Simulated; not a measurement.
# LuGa2As2, r2SCAN: a self-consistent calculation at fixed positions

Program: an electronic-structure code (development build), plane waves with its own PAW datasets. The cell is a known structure type with other elements put in, then strained and with its atoms displaced. It was generated, and needn't be a real material.

## Input

Lengths are in Å, energies in eV and positions fractional. Keys for the starting density, mixing and convergence are left out.

```yaml
crystal:
  lattice:
    - [-0.032252, 3.927612, -0.002147]
    - [3.921467, -0.032252, 0.045734]
    - [1.873629, 1.951012, -6.118962]
  atoms:
    - { symbol: Lu, position: [0.995275, 0.012024, 0.000607] }
    - { symbol: Ga, position: [0.24686, 0.729471, 0.503397] }
    - { symbol: Ga, position: [0.758928, 0.238726, 0.495427] }
    - { symbol: As, position: [0.369209, 0.361603, 0.271243] }
    - { symbol: As, position: [0.622452, 0.633895, 0.737966] }
kpoints:
  mp_grid: { grid: [5, 5, 3], shift: [0.5, 0.5, 0.0] }
magnetization:
  spin_polarized: false
scf:
  occupations: { method: fermi_dirac }
  lower_state_search: "off"
hamiltonian:
  pseudopotentials: { kind: paw }
  xc: r2scan
basis:
  ecutwfc: 500
```

## Result

- Free energy: -32052.7087 eV per cell, -6410.5417 eV per atom (its zero depends on the PAW datasets)
- Energy extrapolated to zero smearing: -32052.6594 eV per cell
- Valence electrons: 81
- k-points at the start of the run: 38
- Spin: not polarised

Electrons near each atom are the smooth valence density's integral over a sphere (radii in Å: Lu 1.40, Ga 1.40, As 1.40). The spheres may overlap, only waves up to 11 Å⁻¹ are summed, and the values aren't ionic charges.

| Atom | Electrons |
|---|---|
| Lu 1 | 22.75 |
| Ga 2 | 12.49 |
| Ga 3 | 12.48 |
| As 4 | 14.43 |
| As 5 | 14.39 |

Long-wave Fourier components of the smooth valence density, as its integral over the cell times exp(-iG·r), in electrons:

| h k l | d, Å | Re | Im |
|---|---|---|---|
| 0 0 1 | 6.139 | -3.85 | -0.09 |
| 0 1 0 | 3.760 | 3.44 | -1.72 |
| 1 0 1 | 3.741 | 4.23 | 0.53 |
| 1 0 0 | 3.740 | 3.82 | 0.14 |
| 0 1 1 | 3.710 | 3.48 | -1.28 |
| 0 0 2 | 3.070 | 15.8 | 1.17 |
| 0 1 -1 | 2.865 | 33.6 | -0.41 |
| 1 0 2 | 2.835 | 32.5 | -0.15 |
| 1 0 -1 | 2.833 | 30.6 | 1.42 |
| 0 1 2 | 2.799 | 32.1 | -2.00 |
| 1 -1 0 | 2.798 | 18.1 | 4.02 |
| 1 1 1 | 2.752 | 17.9 | -2.07 |
| 1 -1 1 | 2.562 | 28.9 | -0.29 |
| 1 -1 -1 | 2.529 | 30.7 | -0.35 |

This state isn't known to be the ground state.
